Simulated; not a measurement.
# Al4O11La4, r2SCAN: a self-consistent calculation at fixed positions

Program: an electronic-structure code (development build), plane waves with its own PAW datasets. The cell is a crystal's, with a point defect. It was generated, and needn't be a real material.

## Input

Lengths are in Å, energies in eV and positions fractional. Keys for the starting density, mixing and convergence are left out.

```yaml
crystal:
  lattice:
    - [3.80101441, 3.80101441, 0.0]
    - [-3.80101441, 3.80101441, 0.0]
    - [0.0, 0.0, 7.60202881]
  atoms:
    - { symbol: Al, position: [0.0, 0.0, 0.0] }
    - { symbol: Al, position: [0.0, 0.0, 0.5] }
    - { symbol: Al, position: [0.5, 0.5, 0.006210715], spin: 0.5 }
    - { symbol: Al, position: [0.5, 0.5, 0.493789285], spin: 0.5 }
    - { symbol: O, position: [0.25, 0.75, 0.0] }
    - { symbol: O, position: [0.25, 0.75, 0.5] }
    - { symbol: O, position: [0.75, 0.25, 0.0] }
    - { symbol: O, position: [0.75, 0.25, 0.5] }
    - { symbol: O, position: [0.25, 0.25, 0.0] }
    - { symbol: O, position: [0.25, 0.25, 0.5] }
    - { symbol: O, position: [0.75, 0.75, 0.0] }
    - { symbol: O, position: [0.75, 0.75, 0.5] }
    - { symbol: O, position: [0.0, 0.0, 0.25] }
    - { symbol: O, position: [0.0, 0.0, 0.75] }
    - { symbol: O, position: [0.5, 0.5, 0.25] }
    - { symbol: La, position: [0.5, 0.0, 0.25] }
    - { symbol: La, position: [0.5, 0.0, 0.75] }
    - { symbol: La, position: [0.0, 0.5, 0.25] }
    - { symbol: La, position: [0.0, 0.5, 0.75] }
kpoints:
  mp_grid: { grid: [4, 4, 3], shift: [0.5, 0.5, 0.0] }
magnetization:
  spin_polarized: true
scf:
  occupations: { method: fermi_dirac }
hamiltonian:
  pseudopotentials: { kind: paw }
  xc: r2scan
basis:
  ecutwfc: 500
total_charge: 1
```

## Result

- Free energy: -33525.2728 eV per cell, -1764.4880 eV per atom (its zero depends on the PAW datasets)
- Energy extrapolated to zero smearing: -33525.2611 eV per cell
- Valence electrons: 121
- k-points at the start of the run: 6
- Spin: collinear
- Total spin moment of the cell: about 0.9 μB

Electrons near each atom are the smooth valence density's integral over a sphere (radii in Å: Al 1.40, O 0.95, La 1.40). The spheres may overlap, only waves up to 11 Å⁻¹ are summed, and the values aren't ionic charges. The spin moments are the program's own, from other spheres that don't overlap.

| Atom | Electrons | Spin moment, μB |
|---|---|---|
| Al 1 | 3.91 | 0.00 |
| Al 2 | 3.91 | 0.00 |
| Al 3 | 3.64 | 0.01 |
| Al 4 | 3.64 | 0.01 |
| O 5 | 5.81 | 0.02 |
| O 6 | 5.81 | 0.02 |
| O 7 | 5.81 | 0.02 |
| O 8 | 5.81 | 0.02 |
| O 9 | 5.81 | 0.02 |
| O 10 | 5.81 | 0.02 |
| O 11 | 5.81 | 0.02 |
| O 12 | 5.81 | 0.02 |
| O 13 | 5.82 | 0.02 |
| O 14 | 5.82 | 0.00 |
| O 15 | 5.86 | 0.00 |
| La 16 | 8.09 | 0.00 |
| La 17 | 8.10 | 0.05 |
| La 18 | 8.09 | 0.00 |
| La 19 | 8.10 | 0.05 |

Long-wave Fourier components of the smooth valence density, as its integral over the cell times exp(-iG·r), in electrons:

| h k l | d, Å | Re | Im |
|---|---|---|---|
| 0 0 1 | 7.602 | 0.00 | -6.01 |
| 1 0 0 | 5.375 | 5.62 | 0.00 |
| 0 1 0 | 5.375 | 5.62 | 0.00 |
| 1 0 1 | 4.389 | 0.00 | 5.52 |
| 1 0 -1 | 4.389 | 0.00 | -5.52 |
| 0 1 1 | 4.389 | 0.00 | 5.52 |
| 0 1 -1 | 4.389 | 0.00 | -5.52 |
| 1 -1 0 | 3.801 | -3.07 | 0.00 |
| 1 1 0 | 3.801 | -3.07 | 0.00 |
| 0 0 2 | 3.801 | 7.14 | 0.00 |
| 1 -1 1 | 3.400 | 0.00 | -4.95 |
| 1 -1 -1 | 3.400 | 0.00 | 4.95 |
| 1 1 1 | 3.400 | 0.00 | -4.95 |
| 1 1 -1 | 3.400 | 0.00 | 4.95 |

This state isn't known to be the ground state.
